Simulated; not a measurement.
# LaK3Be2F8, r2SCAN: a self-consistent calculation at fixed positions

Program: an electronic-structure code (development build), plane waves with its own PAW datasets. The cell is a known structure type with other elements put in, at an estimated volume. It was generated, and needn't be a real material.

## Input

Lengths are in Å, energies in eV and positions fractional. Keys for the starting density, mixing and convergence are left out.

```yaml
crystal:
  lattice:
    - [5.792143, 0.0, 0.0]
    - [-2.896072, 5.016146, 0.0]
    - [0.0, 0.0, 7.539265]
  atoms:
    - { symbol: La, position: [0.0, 0.0, 0.0] }
    - { symbol: K, position: [0.0, 0.0, 0.5] }
    - { symbol: K, position: [0.3333, 0.6667, 0.145] }
    - { symbol: K, position: [0.6667, 0.3333, 0.855] }
    - { symbol: Be, position: [0.3333, 0.6667, 0.743] }
    - { symbol: Be, position: [0.6667, 0.3333, 0.257] }
    - { symbol: F, position: [0.3333, 0.6667, 0.542] }
    - { symbol: F, position: [0.6667, 0.3333, 0.458] }
    - { symbol: F, position: [0.188, 0.812, 0.827] }
    - { symbol: F, position: [0.188, 0.376, 0.827] }
    - { symbol: F, position: [0.624, 0.812, 0.827] }
    - { symbol: F, position: [0.812, 0.188, 0.173] }
    - { symbol: F, position: [0.376, 0.188, 0.173] }
    - { symbol: F, position: [0.812, 0.624, 0.173] }
kpoints:
  mp_grid: { grid: [4, 4, 3], shift: [0.0, 0.0, 0.5] }
magnetization:
  spin_polarized: false
scf:
  occupations: { method: fermi_dirac }
  lower_state_search: "off"
hamiltonian:
  pseudopotentials: { kind: paw }
  xc: r2scan
basis:
  ecutwfc: 500
```

## Result

- Free energy: -17573.9396 eV per cell, -1255.2814 eV per atom (its zero depends on the PAW datasets)
- Energy extrapolated to zero smearing: -17573.7855 eV per cell
- Valence electrons: 98
- k-points at the start of the run: 17
- Spin: not polarised

Electrons near each atom are the smooth valence density's integral over a sphere (radii in Å: La 1.40, K 1.40, Be 1.31, F 0.96). The spheres may overlap, only waves up to 11 Å⁻¹ are summed, and the values aren't ionic charges.

| Atom | Electrons |
|---|---|
| La 1 | 8.53 |
| K 2 | 7.82 |
| K 3 | 7.87 |
| K 4 | 7.87 |
| Be 5 | 5.45 |
| Be 6 | 5.45 |
| F 7 | 6.77 |
| F 8 | 6.77 |
| F 9 | 6.82 |
| F 10 | 6.82 |
| F 11 | 6.82 |
| F 12 | 6.82 |
| F 13 | 6.82 |
| F 14 | 6.82 |

Long-wave Fourier components of the smooth valence density, as its integral over the cell times exp(-iG·r), in electrons:

| h k l | d, Å | Re | Im |
|---|---|---|---|
| 0 0 1 | 7.539 | 16.3 | 0.00 |
| 1 0 0 | 5.016 | 0.30 | 0.00 |
| 0 1 0 | 5.016 | 0.30 | 0.00 |
| 1 -1 0 | 5.016 | 0.28 | 0.00 |
| 1 0 1 | 4.176 | 10.8 | 0.00 |
| 1 0 -1 | 4.176 | -5.87 | 0.00 |
| 0 1 1 | 4.176 | -5.87 | 0.00 |
| 0 1 -1 | 4.176 | 10.8 | 0.00 |
| 1 -1 1 | 4.176 | -5.87 | 0.00 |
| 1 -1 -1 | 4.176 | 10.8 | 0.00 |
| 0 0 2 | 3.770 | -2.69 | 0.00 |
| 0 1 2 | 3.014 | 8.72 | 0.00 |
| 0 1 -2 | 3.014 | 2.75 | 0.00 |
| 1 0 2 | 3.014 | 2.75 | 0.00 |

This state isn't known to be the ground state.
